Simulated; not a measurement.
# NiMg2, HSE06: a self-consistent calculation at fixed positions

Program: an electronic-structure code (development build), plane waves with its own PAW datasets. The cell is a known structure type with other elements put in, at an estimated volume. It was generated, and needn't be a real material.

## Input

Lengths are in Å, energies in eV and positions fractional. Keys for the starting density, mixing and convergence are left out.

```yaml
crystal:
  lattice:
    - [0.0, 3.063682, 3.063682]
    - [3.063682, 0.0, 3.063682]
    - [3.063682, 3.063682, 0.0]
  atoms:
    - { symbol: Ni, position: [0.0, 0.0, 0.0], spin: 2.0 }
    - { symbol: Mg, position: [0.25, 0.25, 0.25], spin: 0.0 }
    - { symbol: Mg, position: [0.75, 0.75, 0.75], spin: 0.0 }
kpoints:
  mp_grid: { grid: [5, 5, 5], shift: [0, 0, 0] }
magnetization:
  spin_polarized: true
scf:
  occupations: { method: fermi_dirac, width: 0.0212 }
hamiltonian:
  pseudopotentials: { kind: paw }
  xc: hse06
basis:
  ecutwfc: 420
```

## Result

- Free energy: -9685.6355 eV per cell, -3228.5452 eV per atom (its zero depends on the PAW datasets)
- Energy extrapolated to zero smearing: -9685.6343 eV per cell
- Valence electrons: 38
- k-points at the start of the run: 10
- Spin: collinear
- Total spin moment of the cell: about 0.1 μB

Electrons near each atom are the smooth valence density's integral over a sphere (radii in Å: Ni 1.38, Mg 1.40). The spheres may overlap, only waves up to 11 Å⁻¹ are summed, and the values aren't ionic charges. The spin moments are the program's own, from other spheres that don't overlap.

| Atom | Electrons | Spin moment, μB |
|---|---|---|
| Ni 1 | 17.65 | 0.07 |
| Mg 2 | 9.01 | 0.01 |
| Mg 3 | 9.01 | 0.01 |

Long-wave Fourier components of the smooth valence density, as the integral over the cell of the density times exp(-iG·r), in electrons:

| h k l | d, Å | Re | Im |
|---|---|---|---|
| 0 0 1 | 3.538 | 14.7 | 0.00 |
| 0 1 0 | 3.538 | 14.7 | 0.00 |
| 1 0 0 | 3.538 | 14.7 | 0.00 |
| 1 1 1 | 3.538 | 14.7 | 0.00 |
| 0 1 1 | 3.064 | -0.41 | 0.00 |
| 1 0 1 | 3.064 | -0.41 | 0.00 |
| 1 1 0 | 3.064 | -0.41 | 0.00 |
| 0 1 -1 | 2.166 | 23.3 | 0.00 |
| 1 0 -1 | 2.166 | 23.3 | 0.00 |
| 1 1 2 | 2.166 | 23.3 | 0.00 |
| 1 2 1 | 2.166 | 23.3 | 0.00 |
| 1 -1 0 | 2.166 | 23.3 | 0.00 |
| 2 1 1 | 2.166 | 23.3 | 0.00 |
| 0 1 2 | 1.847 | 9.82 | 0.00 |

This state isn't known to be the ground state.
